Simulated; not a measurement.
# Mn2Cr4O8, r2SCAN: a self-consistent calculation at fixed positions

Program: an electronic-structure code (development build), plane waves with its own PAW datasets. The cell is disordered. It was generated, and needn't be a real material.

## Input

Lengths are in Å, energies in eV and positions fractional. Keys for the starting density, mixing and convergence are left out.

```yaml
crystal:
  lattice:
    - [7.036484, -0.897537, -0.4118]
    - [-0.423115, 4.969491, 0.308242]
    - [-0.251827, 0.968935, 4.927975]
  atoms:
    - { symbol: Mn, position: [0.70382, 0.225319, 0.201864] }
    - { symbol: Mn, position: [0.184921, 0.422486, 0.498925] }
    - { symbol: Cr, position: [0.33437, 0.346421, 0.045928] }
    - { symbol: Cr, position: [0.829533, 0.433815, 0.670121] }
    - { symbol: Cr, position: [0.075762, 0.895158, 0.844925] }
    - { symbol: Cr, position: [0.696087, 0.781273, 0.977248] }
    - { symbol: O, position: [0.324515, 0.787927, 0.164005] }
    - { symbol: O, position: [0.490585, 0.590669, 0.662189] }
    - { symbol: O, position: [0.917483, 0.944932, 0.416305] }
    - { symbol: O, position: [0.190358, 0.954047, 0.349117] }
    - { symbol: O, position: [0.555648, 0.497211, 0.374511] }
    - { symbol: O, position: [0.961413, 0.680341, 0.265643] }
    - { symbol: O, position: [0.559897, 0.060262, 0.604979] }
    - { symbol: O, position: [0.331706, 0.824022, 0.659651] }
kpoints:
  mp_grid: { grid: [3, 4, 4], shift: [0.0, 0.5, 0.5] }
magnetization:
  spin_polarized: false
scf:
  occupations: { method: methfessel_paxton, width: 0.0254 }
  lower_state_search: "off"
hamiltonian:
  pseudopotentials: { kind: paw }
  xc: r2scan
basis:
  ecutwfc: 500
```

## Result

- Free energy: -25850.8150 eV per cell, -1846.4868 eV per atom (its zero depends on the PAW datasets)
- Energy extrapolated to zero smearing: -25850.8151 eV per cell
- Valence electrons: 134
- k-points at the start of the run: 24
- Spin: not polarised

Electrons near each atom are the smooth valence density's integral over a sphere (radii in Å: Mn 1.40, Cr 1.40, O 0.95). The spheres may overlap, only waves up to 11 Å⁻¹ are summed, and the values aren't ionic charges.

| Atom | Electrons |
|---|---|
| Mn 1 | 14.11 |
| Mn 2 | 14.06 |
| Cr 3 | 12.88 |
| Cr 4 | 12.85 |
| Cr 5 | 12.93 |
| Cr 6 | 12.94 |
| O 7 | 5.44 |
| O 8 | 5.46 |
| O 9 | 5.44 |
| O 10 | 5.40 |
| O 11 | 5.48 |
| O 12 | 5.49 |
| O 13 | 5.43 |
| O 14 | 5.41 |

Long-wave Fourier components of the smooth valence density, as the integral over the cell of the density times exp(-iG·r), in electrons:

| h k l | d, Å | Re | Im |
|---|---|---|---|
| 1 0 0 | 6.920 | -0.80 | -0.37 |
| 0 0 1 | 4.845 | -4.22 | -2.28 |
| 0 1 0 | 4.745 | -8.37 | 4.38 |
| 1 -1 0 | 4.308 | 3.58 | -6.45 |
| 1 0 -1 | 4.128 | -8.52 | 1.54 |
| 0 1 1 | 3.878 | 0.44 | 5.63 |
| 1 0 1 | 3.826 | -5.68 | 10.4 |
| 1 -1 -1 | 3.748 | 15.1 | -6.54 |
| 1 1 0 | 3.610 | 10.6 | 7.41 |
| 2 0 0 | 3.460 | -19.7 | -6.39 |
| 1 1 1 | 3.107 | 13.5 | 0.35 |
| 2 -1 0 | 3.084 | 6.34 | -25.2 |
| 0 1 -1 | 3.049 | 19.6 | 7.75 |
| 2 0 -1 | 2.929 | -7.25 | -7.55 |

This state isn't known to be the ground state. Spin polarisation was switched off, and a magnetic state may lie much lower.
